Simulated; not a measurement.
# GaRu, a composed functional: a self-consistent calculation at fixed positions

Program: an electronic-structure code (development build), plane waves with its own PAW datasets. The system is an isolated atom, molecule or cluster in a periodic box.

## Input

Lengths are in Å, energies in eV and positions fractional. Keys for the starting density, mixing and convergence are left out.

```yaml
crystal:
  lattice:
    - [11.63789, 0.0, 0.0]
    - [0.0, 10.190994, 0.0]
    - [0.0, 0.0, 11.831171]
  atoms:
    - { symbol: Ga, position: [0.873126, 0.586257, 0.249685] }
    - { symbol: Ru, position: [0.099933, 0.712906, 0.342561] }
kpoints:
  mp_grid: { grid: [1, 1, 1], shift: [0.0, 0.0, 0.0] }
magnetization:
  spin_polarized: false
scf:
  occupations: { method: fermi_dirac }
  lower_state_search: "off"
hamiltonian:
  pseudopotentials: { kind: paw }
  xc:
    exchange: { pbe: { weight: 1.0, kappa: 0.459, mu: 0.1203 } }
    correlation: lda
basis:
  ecutwfc: 420
```

## Result

- Free energy: -9610.9476 eV per cell, -4805.4738 eV per atom (its zero depends on the PAW datasets)
- Energy extrapolated to zero smearing: -9610.6597 eV per cell
- Valence electrons: 29
- k-points at the start of the run: 1
- Spin: not polarised

Electrons near each atom are the smooth valence density's integral over a sphere (radii in Å: Ga 1.40, Ru 1.40). The spheres may overlap, only waves up to 11 Å⁻¹ are summed, and the values aren't ionic charges.

| Atom | Electrons |
|---|---|
| Ga 1 | 11.48 |
| Ru 2 | 14.57 |

Long-wave Fourier components of the smooth valence density, as its integral over the cell times exp(-iG·r), in electrons:

| h k l | d, Å | Re | Im |
|---|---|---|---|
| 0 0 1 | 11.831 | -8.49 | -25.5 |
| 1 0 0 | 11.638 | 21.3 | -0.18 |
| 0 1 0 | 10.191 | -14.1 | 21.3 |
| 1 0 1 | 8.297 | -5.30 | -13.8 |
| 1 0 -1 | 8.297 | -7.98 | 23.4 |
| 0 1 1 | 7.721 | 20.0 | 5.29 |
| 0 1 -1 | 7.721 | -16.3 | -21.0 |
| 1 1 0 | 7.667 | -5.95 | 10.6 |
| 1 -1 0 | 7.667 | -13.9 | -21.3 |
| 1 1 1 | 6.434 | 5.10 | -0.49 |
| 1 1 -1 | 6.434 | -11.0 | -14.0 |
| 1 -1 1 | 6.434 | -13.2 | 16.7 |
| 1 -1 -1 | 6.434 | 25.1 | -6.63 |
| 0 0 2 | 5.916 | -17.0 | 12.7 |

This state isn't known to be the ground state.
